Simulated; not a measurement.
# SnK2Cl6, a composed functional: a self-consistent calculation at fixed positions

Program: an electronic-structure code (development build), plane waves with its own PAW datasets. The cell is a known structure type with other elements put in, then strained and with its atoms displaced. It was generated, and needn't be a real material.

## Input

Lengths are in Å, energies in eV and positions fractional. Keys for the starting density, mixing and convergence are left out.

```yaml
crystal:
  lattice:
    - [-0.049514, 5.085508, 5.067204]
    - [5.025162, -0.008023, 5.025713]
    - [5.03772, 5.056575, -0.02058]
  atoms:
    - { symbol: Sn, position: [0.006345, 0.995746, 0.004946] }
    - { symbol: K, position: [0.250911, 0.243676, 0.252902] }
    - { symbol: K, position: [0.75055, 0.745708, 0.754015] }
    - { symbol: Cl, position: [0.752949, 0.244138, 0.24222] }
    - { symbol: Cl, position: [0.24242, 0.766052, 0.241106] }
    - { symbol: Cl, position: [0.240702, 0.75402, 0.767709] }
    - { symbol: Cl, position: [0.758449, 0.239545, 0.7635] }
    - { symbol: Cl, position: [0.245184, 0.246565, 0.763479] }
    - { symbol: Cl, position: [0.762704, 0.75866, 0.243524] }
kpoints:
  mp_grid: { grid: [2, 2, 2], shift: [0, 0, 0] }
magnetization:
  spin_polarized: false
scf:
  occupations: { method: fermi_dirac }
hamiltonian:
  pseudopotentials: { kind: paw }
  xc: { exchange: pbe, correlation: pbe, exx: { coeff: 0.129 } }
basis:
  ecutwfc: 420
```

## Result

The hybrid ran on the mesh above. Its free energy and density were then corrected to a 3×3×3 mesh, by adding the change that a PBE run showed between the two meshes.

- Free energy: -15595.6313 eV per cell, -1732.8479 eV per atom (its zero depends on the PAW datasets)
- Valence electrons: 74
- k-points at the start of the run: 8
- Spin: not polarised

Electrons near each atom are the smooth valence density's integral over a sphere (radii in Å: Sn 1.40, K 1.40, Cl 1.28). The spheres may overlap, only waves up to 11 Å⁻¹ are summed, and the values aren't ionic charges.

| Atom | Electrons |
|---|---|
| Sn 1 | 12.27 |
| K 2 | 7.77 |
| K 3 | 7.77 |
| Cl 4 | 6.23 |
| Cl 5 | 6.25 |
| Cl 6 | 6.24 |
| Cl 7 | 6.22 |
| Cl 8 | 6.22 |
| Cl 9 | 6.24 |

Long-wave Fourier components of the smooth valence density, as its integral over the cell times exp(-iG·r), in electrons:

| h k l | d, Å | Re | Im |
|---|---|---|---|
| 1 0 0 | 5.892 | 13.3 | -0.43 |
| 0 0 1 | 5.847 | 14.2 | -0.41 |
| 0 1 0 | 5.828 | 13.5 | 0.25 |
| 1 1 1 | 5.816 | 13.1 | -0.55 |
| 1 0 1 | 5.075 | 8.23 | -0.87 |
| 1 1 0 | 5.056 | 8.21 | -0.03 |
| 0 1 1 | 5.056 | 8.23 | -0.71 |
| 1 0 -1 | 3.597 | 12.0 | -0.21 |
| 1 -1 0 | 3.595 | 12.0 | -1.39 |
| 2 1 1 | 3.589 | 11.9 | 0.48 |
| 0 1 -1 | 3.575 | 12.0 | 1.47 |
| 1 1 2 | 3.569 | 12.0 | -0.85 |
| 1 2 1 | 3.554 | 11.9 | 0.55 |
| 2 0 1 | 3.071 | 7.19 | -0.91 |

This state isn't known to be the ground state.
